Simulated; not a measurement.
# TmBaFe2S4, a composed functional: a self-consistent calculation at fixed positions

Program: an electronic-structure code (development build), plane waves with its own PAW datasets. The cell is a crystal's, with a point defect. It was generated, and needn't be a real material.

## Input

Lengths are in Å, energies in eV and positions fractional. Keys for the starting density, mixing and convergence are left out.

```yaml
crystal:
  lattice:
    - [4.545037, 0.008185, 0.013388]
    - [0.008176, 4.526168, -0.003559]
    - [0.025791, -0.006864, 8.748117]
  atoms:
    - { symbol: Tm, position: [0.994718, 0.021805, 0.507365] }
    - { symbol: Ba, position: [0.980678, 0.000177, 0.999081] }
    - { symbol: Fe, position: [0.478201, 0.534547, 0.268619] }
    - { symbol: Fe, position: [0.475959, 0.505719, 0.727834] }
    - { symbol: S, position: [0.508393, 0.491939, 0.997181] }
    - { symbol: S, position: [0.51994, 0.998649, 0.678888] }
    - { symbol: S, position: [0.992205, 0.51379, 0.308233] }
    - { symbol: S, position: [0.024361, 0.509396, 0.673757] }
kpoints:
  mp_grid: { grid: [4, 4, 2], shift: [0.5, 0.0, 0.5] }
magnetization:
  spin_polarized: false
scf:
  occupations: { method: gaussian, width: 0.0171 }
  lower_state_search: "off"
hamiltonian:
  pseudopotentials: { kind: paw }
  xc:
    exchange: { pbe: { weight: 1.0, kappa: 1.28, mu: 0.2383 } }
    correlation: pbesol
total_charge: 2
basis:
  ecutwfc: 420
```

## Result

- Free energy: -31607.8903 eV per cell, -3950.9863 eV per atom (its zero depends on the PAW datasets)
- Energy extrapolated to zero smearing: -31607.8878 eV per cell
- Valence electrons: 87
- k-points at the start of the run: 16
- Spin: not polarised

Electrons near each atom are the smooth valence density's integral over a sphere (radii in Å: Tm 1.40, Ba 1.40, Fe 1.40, S 1.32). The spheres may overlap, only waves up to 11 Å⁻¹ are summed, and the values aren't ionic charges.

| Atom | Electrons |
|---|---|
| Tm 1 | 20.76 |
| Ba 2 | 7.27 |
| Fe 3 | 15.26 |
| Fe 4 | 15.75 |
| S 5 | 5.23 |
| S 6 | 5.35 |
| S 7 | 5.30 |
| S 8 | 5.40 |

Long-wave Fourier components of the smooth valence density, as its integral over the cell times exp(-iG·r), in electrons:

| h k l | d, Å | Re | Im |
|---|---|---|---|
| 0 0 1 | 8.748 | -18.3 | 5.81 |
| 1 0 0 | 4.545 | -2.01 | -2.25 |
| 0 1 0 | 4.526 | -10.6 | 1.24 |
| 0 0 2 | 4.374 | -5.40 | -5.99 |
| 1 0 1 | 4.043 | -14.6 | -2.03 |
| 1 0 -1 | 4.023 | -15.3 | 3.46 |
| 0 1 -1 | 4.023 | -14.3 | -2.57 |
| 0 1 1 | 4.017 | -9.27 | 5.83 |
| 1 1 0 | 3.213 | 37.7 | 0.33 |
| 1 -1 0 | 3.201 | 36.6 | 9.55 |
| 1 0 2 | 3.161 | 37.2 | 5.11 |
| 0 1 -2 | 3.148 | 41.8 | -2.66 |
| 0 1 2 | 3.143 | 40.4 | -8.31 |
| 1 0 -2 | 3.142 | 37.6 | 3.62 |

This state isn't known to be the ground state.
